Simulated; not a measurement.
# Cs4Pt4Tm4, a composed functional +U: a self-consistent calculation at fixed positions

Program: an electronic-structure code (development build), plane waves with its own PAW datasets. The cell is a known structure type with other elements put in, at an estimated volume. It was generated, and needn't be a real material.

## Input

Lengths are in Å, energies in eV and positions fractional. Keys for the starting density, mixing and convergence are left out.

```yaml
crystal:
  lattice:
    - [8.260604, 0.0, 0.0]
    - [0.0, 5.126046, 0.0]
    - [0.0, 0.0, 8.919847]
  atoms:
    - { symbol: Cs, position: [0.1452, 0.25, 0.0688] }
    - { symbol: Cs, position: [0.3548, 0.75, 0.5688] }
    - { symbol: Cs, position: [0.6452, 0.25, 0.4312] }
    - { symbol: Cs, position: [0.8548, 0.75, 0.9312] }
    - { symbol: Pt, position: [0.2848, 0.25, 0.3889] }
    - { symbol: Pt, position: [0.2152, 0.75, 0.8889] }
    - { symbol: Pt, position: [0.7848, 0.25, 0.1111] }
    - { symbol: Pt, position: [0.7152, 0.75, 0.6111] }
    - { symbol: Tm, position: [0.0287, 0.25, 0.6819] }
    - { symbol: Tm, position: [0.4713, 0.75, 0.1819] }
    - { symbol: Tm, position: [0.5287, 0.25, 0.8181] }
    - { symbol: Tm, position: [0.9713, 0.75, 0.3181] }
kpoints:
  mp_grid: { grid: [2, 4, 2], shift: [0.5, 0.0, 0.0] }
magnetization:
  spin_polarized: false
scf:
  occupations: { method: fermi_dirac, width: 0.0128 }
hamiltonian:
  pseudopotentials: { kind: paw }
  xc: { exchange: { pbe: 0.12, rpw86: 0.88 }, correlation: lyp }
  hubbard:
    projectors: all-electron-ortho-atomic
    sites: [{ species: Tm, l: f, u_eff: 4.56 }]
basis:
  ecutwfc: 420
```

## Result

- Free energy: -125006.8236 eV per cell, -10417.2353 eV per atom (its zero depends on the PAW datasets)
- Energy extrapolated to zero smearing: -125006.7967 eV per cell
- Valence electrons: 200
- k-points at the start of the run: 6
- Spin: not polarised

Electrons near each atom are the smooth valence density's integral over a sphere (radii in Å: Cs 1.40, Pt 1.40, Tm 1.40). The spheres may overlap, only waves up to 11 Å⁻¹ are summed, and the values aren't ionic charges.

| Atom | Electrons |
|---|---|
| Cs 1 | 6.81 |
| Cs 2 | 6.81 |
| Cs 3 | 6.81 |
| Cs 4 | 6.81 |
| Pt 5 | 16.93 |
| Pt 6 | 16.93 |
| Pt 7 | 16.93 |
| Pt 8 | 16.93 |
| Tm 9 | 20.81 |
| Tm 10 | 20.81 |
| Tm 11 | 20.81 |
| Tm 12 | 20.81 |

Eigenvalues of the Hubbard occupation matrices (for one spin):

- Tm 9 4f: 0.49 1.00 1.00 1.00 1.00 1.00 1.00
- Tm 10 4f: 0.49 1.00 1.00 1.00 1.00 1.00 1.00
- Tm 11 4f: 0.49 1.00 1.00 1.00 1.00 1.00 1.00
- Tm 12 4f: 0.49 1.00 1.00 1.00 1.00 1.00 1.00

Long-wave Fourier components of the smooth valence density, as its integral over the cell times exp(-iG·r), in electrons:

| h k l | d, Å | Re | Im |
|---|---|---|---|
| 1 0 1 | 6.061 | -8.05 | 0.00 |
| 1 0 -1 | 6.061 | -8.05 | 0.00 |
| 0 0 2 | 4.460 | -25.7 | 0.00 |
| 0 1 1 | 4.444 | 22.6 | 0.00 |
| 0 1 -1 | 4.444 | -22.6 | 0.00 |
| 2 0 0 | 4.130 | 13.5 | 0.00 |
| 1 0 2 | 3.925 | 31.0 | 0.00 |
| 1 0 -2 | 3.925 | -31.0 | 0.00 |
| 1 1 1 | 3.914 | 32.3 | 0.00 |
| 1 1 -1 | 3.914 | 32.3 | 0.00 |
| 1 -1 1 | 3.914 | -32.3 | 0.00 |
| 1 -1 -1 | 3.914 | -32.3 | 0.00 |
| 2 0 1 | 3.748 | 29.9 | 0.00 |
| 2 0 -1 | 3.748 | -29.9 | 0.00 |

This state isn't known to be the ground state.
